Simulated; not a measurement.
# Cu2Te4Ga2, r2SCAN: a self-consistent calculation at fixed positions

Program: an electronic-structure code (development build), plane waves with its own PAW datasets. The cell is a known structure type with other elements put in, at an estimated volume. It was generated, and needn't be a real material.

## Input

Lengths are in Å, energies in eV and positions fractional. Keys for the starting density, mixing and convergence are left out.

```yaml
crystal:
  lattice:
    - [0.0, 6.145653, 0.0]
    - [6.145653, 0.0, 0.0]
    - [3.072827, 3.072827, -5.834852]
  atoms:
    - { symbol: Cu, position: [0.0, 0.0, 0.0] }
    - { symbol: Cu, position: [0.75, 0.25, 0.5] }
    - { symbol: Te, position: [0.375, 0.385, 0.75] }
    - { symbol: Te, position: [0.615, 0.125, 0.25] }
    - { symbol: Te, position: [0.875, 0.865, 0.75] }
    - { symbol: Te, position: [0.135, 0.625, 0.25] }
    - { symbol: Ga, position: [0.5, 0.5, 0.0] }
    - { symbol: Ga, position: [0.25, 0.75, 0.5] }
kpoints:
  mp_grid: { grid: [4, 4, 3], shift: [0.5, 0.5, 0.0] }
magnetization:
  spin_polarized: false
scf:
  occupations: { method: fermi_dirac }
  lower_state_search: "off"
hamiltonian:
  pseudopotentials: { kind: paw }
  xc: r2scan
basis:
  ecutwfc: 500
```

## Result

- Free energy: -48824.7780 eV per cell, -6103.0973 eV per atom (its zero depends on the PAW datasets)
- Energy extrapolated to zero smearing: -48824.7779 eV per cell
- Valence electrons: 128
- k-points at the start of the run: 16
- Spin: not polarised

Electrons near each atom are the smooth valence density's integral over a sphere (radii in Å: Cu 1.40, Te 1.40, Ga 1.40). The spheres may overlap, only waves up to 11 Å⁻¹ are summed, and the values aren't ionic charges.

| Atom | Electrons |
|---|---|
| Cu 1 | 18.39 |
| Cu 2 | 18.39 |
| Te 3 | 14.28 |
| Te 4 | 14.28 |
| Te 5 | 14.28 |
| Te 6 | 14.28 |
| Ga 7 | 12.11 |
| Ga 8 | 12.11 |

Long-wave Fourier components of the smooth valence density, as its integral over the cell times exp(-iG·r), in electrons:

| h k l | d, Å | Re | Im |
|---|---|---|---|
| 0 1 0 | 5.438 | 4.89 | -4.89 |
| 0 1 1 | 5.438 | 4.89 | 4.89 |
| 1 0 0 | 5.438 | 4.89 | 4.89 |
| 1 0 1 | 5.438 | 4.89 | -4.89 |
| 1 -1 1 | 3.485 | 50.5 | 42.2 |
| 1 -1 -1 | 3.485 | 50.5 | -42.2 |
| 1 1 0 | 3.485 | 50.5 | 42.2 |
| 1 1 2 | 3.485 | 50.5 | -42.2 |
| 0 1 2 | 3.287 | 6.65 | -6.65 |
| 0 1 -1 | 3.287 | 6.65 | 6.65 |
| 1 0 2 | 3.287 | 6.65 | 6.65 |
| 1 0 -1 | 3.287 | 6.65 | -6.65 |
| 0 2 1 | 3.073 | 9.62 | 0.00 |
| 2 0 1 | 3.073 | 9.62 | 0.00 |

This state isn't known to be the ground state.
